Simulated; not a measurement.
# Nd6Al2C6, PBE: a self-consistent calculation at fixed positions

Program: an electronic-structure code (development build), plane waves with its own PAW datasets. The cell is a known structure type with other elements put in, then strained and with its atoms displaced. It was generated, and needn't be a real material.

## Input

Lengths are in Å, energies in eV and positions fractional. Keys for the starting density, mixing and convergence are left out.

```yaml
crystal:
  lattice:
    - [7.246504, 0.001912, 0.017734]
    - [0.00097, 3.65198, 0.014824]
    - [0.025137, 0.041413, 10.122154]
  atoms:
    - { symbol: Nd, position: [0.482983, 0.523495, 0.195042] }
    - { symbol: Nd, position: [0.011444, 0.490112, 0.193751] }
    - { symbol: Nd, position: [0.98674, 0.494275, 0.807903] }
    - { symbol: Nd, position: [0.500605, 0.502251, 0.804007] }
    - { symbol: Nd, position: [0.247064, 0.972053, 0.453949] }
    - { symbol: Nd, position: [0.745311, 0.982297, 0.542261] }
    - { symbol: Al, position: [0.237284, 0.031325, 0.003282] }
    - { symbol: Al, position: [0.749318, 0.992724, 0.00376] }
    - { symbol: C, position: [0.501485, 0.506711, 0.566434] }
    - { symbol: C, position: [0.999041, 0.498552, 0.555734] }
    - { symbol: C, position: [0.993339, 0.478961, 0.436509] }
    - { symbol: C, position: [0.488821, 0.48305, 0.432363] }
    - { symbol: C, position: [0.252732, 0.00519, 0.206511] }
    - { symbol: C, position: [0.739453, 0.993503, 0.788498] }
kpoints:
  mp_grid: { grid: [3, 5, 2], shift: [0.5, 0.0, 0.0] }
magnetization:
  spin_polarized: false
scf:
  occupations: { method: fermi_dirac }
  lower_state_search: "off"
hamiltonian:
  pseudopotentials: { kind: paw }
  xc: pbe
basis:
  ecutwfc: 420
```

## Result

- Free energy: -46560.9074 eV per cell, -3325.7791 eV per atom (its zero depends on the PAW datasets)
- Energy extrapolated to zero smearing: -46559.3583 eV per cell
- Valence electrons: 114
- k-points at the start of the run: 16
- Spin: not polarised

Electrons near each atom are the smooth valence density's integral over a sphere (radii in Å: Nd 1.40, Al 1.40, C 1.06). The spheres may overlap, only waves up to 11 Å⁻¹ are summed, and the values aren't ionic charges.

| Atom | Electrons |
|---|---|
| Nd 1 | 11.65 |
| Nd 2 | 11.63 |
| Nd 3 | 11.58 |
| Nd 4 | 11.61 |
| Nd 5 | 11.62 |
| Nd 6 | 11.61 |
| Al 7 | 2.17 |
| Al 8 | 2.05 |
| C 9 | 4.14 |
| C 10 | 4.46 |
| C 11 | 4.47 |
| C 12 | 4.14 |
| C 13 | 3.75 |
| C 14 | 3.67 |

Long-wave Fourier components of the smooth valence density, as its integral over the cell times exp(-iG·r), in electrons:

| h k l | d, Å | Re | Im |
|---|---|---|---|
| 0 0 1 | 10.122 | -14.0 | -0.61 |
| 1 0 0 | 7.246 | -0.30 | -1.16 |
| 1 0 1 | 5.906 | -15.6 | -1.07 |
| 1 0 -1 | 5.878 | 16.5 | 0.12 |
| 0 0 2 | 5.061 | -7.25 | 0.40 |
| 1 0 2 | 4.159 | 6.19 | 1.31 |
| 1 0 -2 | 4.140 | -4.04 | 0.23 |
| 0 1 0 | 3.652 | -19.9 | 2.12 |
| 2 0 0 | 3.623 | 19.4 | 1.22 |
| 0 1 1 | 3.444 | -11.5 | -1.70 |
| 0 1 -1 | 3.426 | -12.3 | -1.46 |
| 2 0 1 | 3.417 | 12.0 | 0.78 |
| 2 0 -1 | 3.406 | 11.7 | 0.33 |
| 0 0 3 | 3.374 | -41.7 | -0.73 |

This state isn't known to be the ground state.
